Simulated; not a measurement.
# Gd4In2Ge4, PBE: a self-consistent calculation at fixed positions

Program: an electronic-structure code (development build), plane waves with its own PAW datasets. The cell is strained, with displaced atoms. It was generated, and needn't be a real material.

## Input

Lengths are in Å, energies in eV and positions fractional. Keys for the starting density, mixing and convergence are left out.

```yaml
crystal:
  lattice:
    - [7.42738, 0.021693, -0.013497]
    - [0.021693, 7.338099, -0.030111]
    - [-0.007778, -0.017352, 4.245566]
  atoms:
    - { symbol: Gd, position: [0.179891, 0.677759, 0.519806] }
    - { symbol: Gd, position: [0.320546, 0.185295, 0.490668] }
    - { symbol: Gd, position: [0.816025, 0.325212, 0.496321] }
    - { symbol: Gd, position: [0.686081, 0.816849, 0.491527] }
    - { symbol: In, position: [0.997158, 0.998242, 0.006671] }
    - { symbol: In, position: [0.503561, 0.501276, 0.005179] }
    - { symbol: Ge, position: [0.380117, 0.88013, 0.995756] }
    - { symbol: Ge, position: [0.117165, 0.382613, 0.003158] }
    - { symbol: Ge, position: [0.62534, 0.132571, 0.994513] }
    - { symbol: Ge, position: [0.870482, 0.628329, 0.9874] }
kpoints:
  mp_grid: { grid: [3, 3, 4], shift: [0.0, 0.0, 0.5] }
magnetization:
  spin_polarized: false
scf:
  occupations: { method: fermi_dirac }
  lower_state_search: "off"
hamiltonian:
  pseudopotentials: { kind: paw }
  xc: pbe
basis:
  ecutwfc: 420
```

## Result

- Free energy: -65683.5888 eV per cell, -6568.3589 eV per atom (its zero depends on the PAW datasets)
- Energy extrapolated to zero smearing: -65681.8983 eV per cell
- Valence electrons: 154
- k-points at the start of the run: 18
- Spin: not polarised

Electrons near each atom are the smooth valence density's integral over a sphere (radii in Å: Gd 1.40, In 1.40, Ge 1.40). The spheres may overlap, only waves up to 11 Å⁻¹ are summed, and the values aren't ionic charges.

| Atom | Electrons |
|---|---|
| Gd 1 | 15.88 |
| Gd 2 | 15.87 |
| Gd 3 | 15.88 |
| Gd 4 | 15.89 |
| In 5 | 11.43 |
| In 6 | 11.46 |
| Ge 7 | 13.03 |
| Ge 8 | 13.06 |
| Ge 9 | 13.05 |
| Ge 10 | 13.10 |

Long-wave Fourier components of the smooth valence density, as its integral over the cell times exp(-iG·r), in electrons:

| h k l | d, Å | Re | Im |
|---|---|---|---|
| 1 0 0 | 7.427 | 0.06 | 1.97 |
| 0 1 0 | 7.338 | -1.86 | 0.18 |
| 1 1 0 | 5.235 | -14.2 | 0.75 |
| 1 -1 0 | 5.205 | -13.4 | -1.60 |
| 0 0 1 | 4.245 | 11.5 | 0.51 |
| 2 0 0 | 3.714 | -13.6 | 0.20 |
| 1 0 -1 | 3.692 | -0.98 | -0.22 |
| 0 1 -1 | 3.688 | 3.16 | 1.27 |
| 1 0 1 | 3.680 | 0.60 | 1.73 |
| 0 2 0 | 3.669 | -13.3 | 0.54 |
| 0 1 1 | 3.662 | -1.60 | -1.03 |
| 2 1 0 | 3.321 | 2.72 | 1.14 |
| 1 1 -1 | 3.311 | 5.64 | -1.49 |
| 2 -1 0 | 3.306 | -1.23 | 2.62 |

This state isn't known to be the ground state.
